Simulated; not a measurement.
# La2Ni2O6, r2SCAN: a self-consistent calculation at fixed positions

Program: an electronic-structure code (development build), plane waves with its own PAW datasets. The cell matches entry 1000310 of the Crystallography Open Database, at 1.021 times its volume per atom.

## Input

Lengths are in Å, energies in eV and positions fractional. Keys for the starting density, mixing and convergence are left out.

```yaml
crystal:
  lattice:
    - [2.74782516, 1.58646081, 4.41286431]
    - [-2.74782516, 1.58646081, 4.41286431]
    - [0.0, -3.17291154, 4.41286431]
  atoms:
    - { symbol: La, position: [0.25, 0.25, 0.25] }
    - { symbol: La, position: [0.75, 0.75, 0.75] }
    - { symbol: Ni, position: [0.0, 0.0, 0.0], spin: 2.0 }
    - { symbol: Ni, position: [0.5, 0.5, 0.5], spin: -2.0 }
    - { symbol: O, position: [0.7956, 0.7044, 0.25] }
    - { symbol: O, position: [0.25, 0.7956, 0.7044] }
    - { symbol: O, position: [0.7044, 0.25, 0.7956] }
    - { symbol: O, position: [0.2044, 0.2956, 0.75] }
    - { symbol: O, position: [0.75, 0.2044, 0.2956] }
    - { symbol: O, position: [0.2956, 0.75, 0.2044] }
kpoints:
  mp_grid: { grid: [4, 4, 4], shift: [0.5, 0.5, 0.5] }
magnetization:
  spin_polarized: true
scf:
  occupations: { method: fermi_dirac }
hamiltonian:
  pseudopotentials: { kind: paw }
  xc: r2scan
basis:
  ecutwfc: 500
```

## Result

- Free energy: -27640.6657 eV per cell, -2764.0666 eV per atom (its zero depends on the PAW datasets)
- Energy extrapolated to zero smearing: -27640.6447 eV per cell
- Valence electrons: 94
- k-points at the start of the run: 12
- Spin: collinear
- Total spin moment of the cell: about -2.0 μB

Electrons near each atom are the smooth valence density's integral over a sphere (radii in Å: La 1.40, Ni 1.38, O 0.95). The spheres may overlap, only waves up to 11 Å⁻¹ are summed, and the values aren't ionic charges. The spin moments are the program's own, from other spheres that don't overlap.

| Atom | Electrons | Spin moment, μB |
|---|---|---|
| La 1 | 8.09 | 0.00 |
| La 2 | 8.09 | 0.00 |
| Ni 3 | 18.42 | -1.00 |
| Ni 4 | 18.42 | -1.00 |
| O 5 | 5.71 | 0.01 |
| O 6 | 5.71 | 0.01 |
| O 7 | 5.71 | 0.01 |
| O 8 | 5.71 | 0.01 |
| O 9 | 5.71 | 0.01 |
| O 10 | 5.71 | 0.01 |

Long-wave Fourier components of the smooth valence density, as its integral over the cell times exp(-iG·r), in electrons:

| h k l | d, Å | Re | Im |
|---|---|---|---|
| 0 1 1 | 3.864 | 27.6 | 0.00 |
| 1 0 1 | 3.864 | 27.6 | 0.00 |
| 1 1 0 | 3.864 | 27.6 | 0.00 |
| 0 1 -1 | 2.748 | 23.3 | 0.00 |
| 1 -1 0 | 2.748 | 23.3 | 0.00 |
| 1 0 -1 | 2.748 | 23.3 | 0.00 |
| 1 1 2 | 2.717 | 24.4 | 0.00 |
| 1 2 1 | 2.717 | 24.4 | 0.00 |
| 2 1 1 | 2.717 | 24.4 | 0.00 |
| 0 1 2 | 2.333 | 8.18 | 0.00 |
| 0 2 1 | 2.333 | -8.18 | 0.00 |
| 1 0 2 | 2.333 | -8.18 | 0.00 |
| 1 2 0 | 2.333 | 8.18 | 0.00 |
| 2 0 1 | 2.333 | 8.18 | 0.00 |

This state isn't known to be the ground state.
